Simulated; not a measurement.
# In4Zr2, PBE: a self-consistent calculation at fixed positions

Program: an electronic-structure code (development build), plane waves with its own PAW datasets. The cell is a crystal's, with a point defect. It was generated, and needn't be a real material.

## Input

Lengths are in Å, energies in eV and positions fractional. Keys for the starting density, mixing and convergence are left out.

```yaml
crystal:
  lattice:
    - [4.086831, -2.6e-05, 5.1e-05]
    - [2.043466, -8.075518, 0.000165]
    - [-5.1e-05, 7.0e-05, -4.055882]
  atoms:
    - { symbol: In, position: [0.878991, 0.478292, 0.768379] }
    - { symbol: In, position: [0.332699, 0.506724, 0.271297] }
    - { symbol: In, position: [0.088329, 0.789044, 0.818493] }
    - { symbol: Zr, position: [0.819807, 0.181872, 0.201625] }
    - { symbol: In, position: [0.432705, 0.080659, 0.777961] }
    - { symbol: Zr, position: [0.612257, 0.858062, 0.235741] }
kpoints:
  mp_grid: { grid: [5, 3, 5], shift: [0.0, 0.5, 0.5] }
magnetization:
  spin_polarized: false
scf:
  occupations: { method: fermi_dirac }
  lower_state_search: "off"
hamiltonian:
  pseudopotentials: { kind: paw }
  xc: pbe
basis:
  ecutwfc: 420
```

## Result

- Free energy: -30757.0141 eV per cell, -5126.1690 eV per atom (its zero depends on the PAW datasets)
- Energy extrapolated to zero smearing: -30756.9405 eV per cell
- Valence electrons: 76
- k-points at the start of the run: 38
- Spin: not polarised

Electrons near each atom are the smooth valence density's integral over a sphere (radii in Å: In 1.40, Zr 1.40). The spheres may overlap, only waves up to 11 Å⁻¹ are summed, and the values aren't ionic charges.

| Atom | Electrons |
|---|---|
| In 1 | 11.57 |
| In 2 | 11.61 |
| In 3 | 11.76 |
| Zr 4 | 10.04 |
| In 5 | 11.85 |
| Zr 6 | 10.26 |

Long-wave Fourier components of the smooth valence density, as its integral over the cell times exp(-iG·r), in electrons:

| h k l | d, Å | Re | Im |
|---|---|---|---|
| 0 1 0 | 8.075 | 0.87 | 3.24 |
| 0 0 1 | 4.056 | 8.52 | 2.42 |
| 0 2 0 | 4.038 | 8.32 | 0.05 |
| 1 1 0 | 3.962 | -3.36 | 6.42 |
| 1 0 0 | 3.962 | -1.17 | 1.70 |
| 0 1 -1 | 3.624 | 6.36 | -0.95 |
| 0 1 1 | 3.624 | 1.10 | 3.32 |
| 1 2 0 | 3.255 | -11.7 | 0.32 |
| 1 -1 0 | 3.255 | -14.2 | -0.35 |
| 0 2 -1 | 2.862 | -5.17 | -2.32 |
| 0 2 1 | 2.861 | -1.54 | 2.16 |
| 1 1 -1 | 2.834 | -4.41 | 11.1 |
| 1 0 -1 | 2.834 | -0.74 | -8.58 |
| 1 0 1 | 2.834 | 6.31 | 10.9 |

This state isn't known to be the ground state.
